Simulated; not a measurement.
# Zn7F16, PBE: a self-consistent calculation at fixed positions

Program: an electronic-structure code (development build), plane waves with its own PAW datasets. The cell is a crystal's, with a point defect. It was generated, and needn't be a real material.

## Input

Lengths are in Å, energies in eV and positions fractional. Keys for the starting density, mixing and convergence are left out.

```yaml
crystal:
  lattice:
    - [4.72896565, 4.72896565, 0.0]
    - [-4.72896565, 4.72896565, 0.0]
    - [0.0, 0.0, 6.24223465]
  atoms:
    - { symbol: Zn, position: [0.0, 0.0, 0.5] }
    - { symbol: Zn, position: [0.5, 0.5, 0.0] }
    - { symbol: Zn, position: [0.5, 0.5, 0.5] }
    - { symbol: Zn, position: [0.5, 0.0, 0.25] }
    - { symbol: Zn, position: [0.5, 0.0, 0.75] }
    - { symbol: Zn, position: [0.0, 0.5, 0.25] }
    - { symbol: Zn, position: [0.0, 0.5, 0.75] }
    - { symbol: F, position: [0.302597342, 0.0, 0.0], spin: 0.1667 }
    - { symbol: F, position: [0.304, 0.0, 0.5] }
    - { symbol: F, position: [0.804, 0.5, 0.0] }
    - { symbol: F, position: [0.804, 0.5, 0.5] }
    - { symbol: F, position: [0.697402658, 0.0, 0.0], spin: 0.1667 }
    - { symbol: F, position: [0.696, 0.0, 0.5] }
    - { symbol: F, position: [0.196, 0.5, 0.0] }
    - { symbol: F, position: [0.196, 0.5, 0.5] }
    - { symbol: F, position: [0.5, 0.696, 0.25] }
    - { symbol: F, position: [0.5, 0.696, 0.75] }
    - { symbol: F, position: [0.0, 0.195097849, 0.248849297], spin: 0.1667 }
    - { symbol: F, position: [0.0, 0.195097849, 0.751150703], spin: 0.1667 }
    - { symbol: F, position: [0.5, 0.304, 0.25] }
    - { symbol: F, position: [0.5, 0.304, 0.75] }
    - { symbol: F, position: [0.0, 0.804902151, 0.248849297], spin: 0.1667 }
    - { symbol: F, position: [0.0, 0.804902151, 0.751150703], spin: 0.1667 }
kpoints:
  mp_grid: { grid: [3, 3, 3], shift: [0.5, 0.5, 0.5] }
magnetization:
  spin_polarized: true
scf:
  occupations: { method: gaussian, width: 0.0853 }
hamiltonian:
  pseudopotentials: { kind: paw }
  xc: pbe
basis:
  ecutwfc: 420
total_charge: -1
```

## Result

- Free energy: -36166.9852 eV per cell, -1572.4776 eV per atom (its zero depends on the PAW datasets)
- Energy extrapolated to zero smearing: -36166.9662 eV per cell
- Valence electrons: 197
- k-points at the start of the run: 8
- Spin: collinear
- Total spin moment of the cell: about 0.9 μB

Electrons near each atom are the smooth valence density's integral over a sphere (radii in Å: Zn 1.40, F 0.96). The spheres may overlap, only waves up to 11 Å⁻¹ are summed, and the values aren't ionic charges. The spin moments are the program's own, from other spheres that don't overlap.

| Atom | Electrons | Spin moment, μB |
|---|---|---|
| Zn 1 | 11.53 | 0.07 |
| Zn 2 | 11.59 | 0.00 |
| Zn 3 | 11.61 | 0.00 |
| Zn 4 | 11.58 | 0.03 |
| Zn 5 | 11.58 | 0.03 |
| Zn 6 | 11.57 | 0.03 |
| Zn 7 | 11.57 | 0.03 |
| F 8 | 6.66 | 0.13 |
| F 9 | 6.74 | 0.01 |
| F 10 | 6.75 | 0.01 |
| F 11 | 6.75 | 0.01 |
| F 12 | 6.66 | 0.13 |
| F 13 | 6.74 | 0.01 |
| F 14 | 6.75 | 0.01 |
| F 15 | 6.75 | 0.01 |
| F 16 | 6.75 | 0.00 |
| F 17 | 6.75 | 0.00 |
| F 18 | 6.67 | 0.08 |
| F 19 | 6.67 | 0.08 |
| F 20 | 6.75 | 0.00 |
| F 21 | 6.75 | 0.00 |
| F 22 | 6.67 | 0.08 |
| F 23 | 6.67 | 0.08 |

Long-wave Fourier components of the smooth valence density, as its integral over the cell times exp(-iG·r), in electrons:

| h k l | d, Å | Re | Im |
|---|---|---|---|
| 0 1 0 | 6.688 | -10.5 | 0.00 |
| 1 0 0 | 6.688 | -10.5 | 0.00 |
| 0 0 1 | 6.242 | -10.3 | 0.00 |
| 1 1 0 | 4.729 | -9.64 | 0.00 |
| 1 -1 0 | 4.729 | -9.64 | 0.00 |
| 0 1 1 | 4.563 | -9.61 | 0.00 |
| 0 1 -1 | 4.563 | -9.61 | 0.00 |
| 1 0 1 | 4.563 | -9.51 | 0.00 |
| 1 0 -1 | 4.563 | -9.51 | 0.00 |
| 1 1 1 | 3.769 | -9.00 | 0.00 |
| 1 1 -1 | 3.769 | -9.00 | 0.00 |
| 1 -1 1 | 3.769 | -9.00 | 0.00 |
| 1 -1 -1 | 3.769 | -9.00 | 0.00 |
| 0 2 0 | 3.344 | 71.6 | 0.00 |

This state isn't known to be the ground state.
